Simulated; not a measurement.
# Sr4Si4Ge4, r2SCAN with spin-orbit coupling: a self-consistent calculation at fixed positions

Program: an electronic-structure code (development build), plane waves with its own PAW datasets. The cell is a known structure type with other elements put in, then strained and with its atoms displaced. It was generated, and needn't be a real material.

## Input

Lengths are in Å, energies in eV and positions fractional. Keys for the starting density, mixing and convergence are left out.

```yaml
crystal:
  lattice:
    - [5.938667, 0.009159, -0.023667]
    - [0.006676, 4.248599, 0.159908]
    - [-0.047113, 0.436718, 12.22738]
  atoms:
    - { symbol: Sr, position: [0.117711, 0.239216, 0.347343] }
    - { symbol: Sr, position: [0.35544, 0.759142, 0.853918] }
    - { symbol: Sr, position: [0.605971, 0.255298, 0.144298] }
    - { symbol: Sr, position: [0.904246, 0.704559, 0.635063] }
    - { symbol: Si, position: [0.069153, 0.28482, 0.051496] }
    - { symbol: Si, position: [0.390631, 0.741322, 0.532213] }
    - { symbol: Si, position: [0.592582, 0.266998, 0.463341] }
    - { symbol: Si, position: [0.899026, 0.733997, 0.955105] }
    - { symbol: Ge, position: [0.343351, 0.264218, 0.626184] }
    - { symbol: Ge, position: [0.141689, 0.741134, 0.130412] }
    - { symbol: Ge, position: [0.867127, 0.255411, 0.88385] }
    - { symbol: Ge, position: [0.624763, 0.745752, 0.377154] }
kpoints:
  mp_grid: { grid: [3, 4, 2], shift: [0.0, 0.0, 0.5] }
magnetization:
  noncollinear: true
  spin_orbit: true
scf:
  occupations: { method: gaussian, width: 0.0722 }
hamiltonian:
  pseudopotentials: { kind: paw_fr }
  xc: r2scan
basis:
  ecutwfc: 500
```

## Result

- Free energy: -33960.2341 eV per cell, -2830.0195 eV per atom (its zero depends on the PAW datasets)
- Energy extrapolated to zero smearing: -33960.2223 eV per cell
- Valence electrons: 112
- k-points at the start of the run: 12
- Spin: spinor wavefunctions, with every site's spin moment under 0.01 μB

Electrons near each atom are the smooth valence density's integral over a sphere (radii in Å: Sr 1.40, Si 1.40, Ge 1.40). The spheres may overlap, only waves up to 11 Å⁻¹ are summed, and the values aren't ionic charges.

| Atom | Electrons |
|---|---|
| Sr 1 | 8.02 |
| Sr 2 | 8.03 |
| Sr 3 | 8.02 |
| Sr 4 | 8.01 |
| Si 5 | 3.66 |
| Si 6 | 3.59 |
| Si 7 | 3.59 |
| Si 8 | 3.64 |
| Ge 9 | 13.11 |
| Ge 10 | 13.12 |
| Ge 11 | 13.25 |
| Ge 12 | 13.20 |

Long-wave Fourier components of the smooth valence density, as its integral over the cell times exp(-iG·r), in electrons:

| h k l | d, Å | Re | Im |
|---|---|---|---|
| 0 0 1 | 12.202 | -0.13 | -1.50 |
| 0 0 2 | 6.101 | 3.56 | -0.57 |
| 1 0 0 | 5.939 | 2.11 | -3.99 |
| 1 0 -1 | 5.357 | 16.5 | -0.73 |
| 1 0 1 | 5.323 | 18.7 | 3.35 |
| 1 0 -2 | 4.273 | 21.1 | 4.88 |
| 0 1 0 | 4.240 | -4.60 | -0.19 |
| 1 0 2 | 4.239 | -20.7 | 2.04 |
| 0 1 1 | 4.099 | 11.3 | -2.72 |
| 0 0 3 | 4.067 | -0.56 | 2.95 |
| 0 1 -1 | 3.917 | -9.80 | 0.09 |
| 0 1 2 | 3.608 | -1.55 | 3.22 |
| 1 1 0 | 3.457 | -0.04 | -1.60 |
| 1 -1 0 | 3.445 | -2.30 | 0.27 |

This state isn't known to be the ground state.
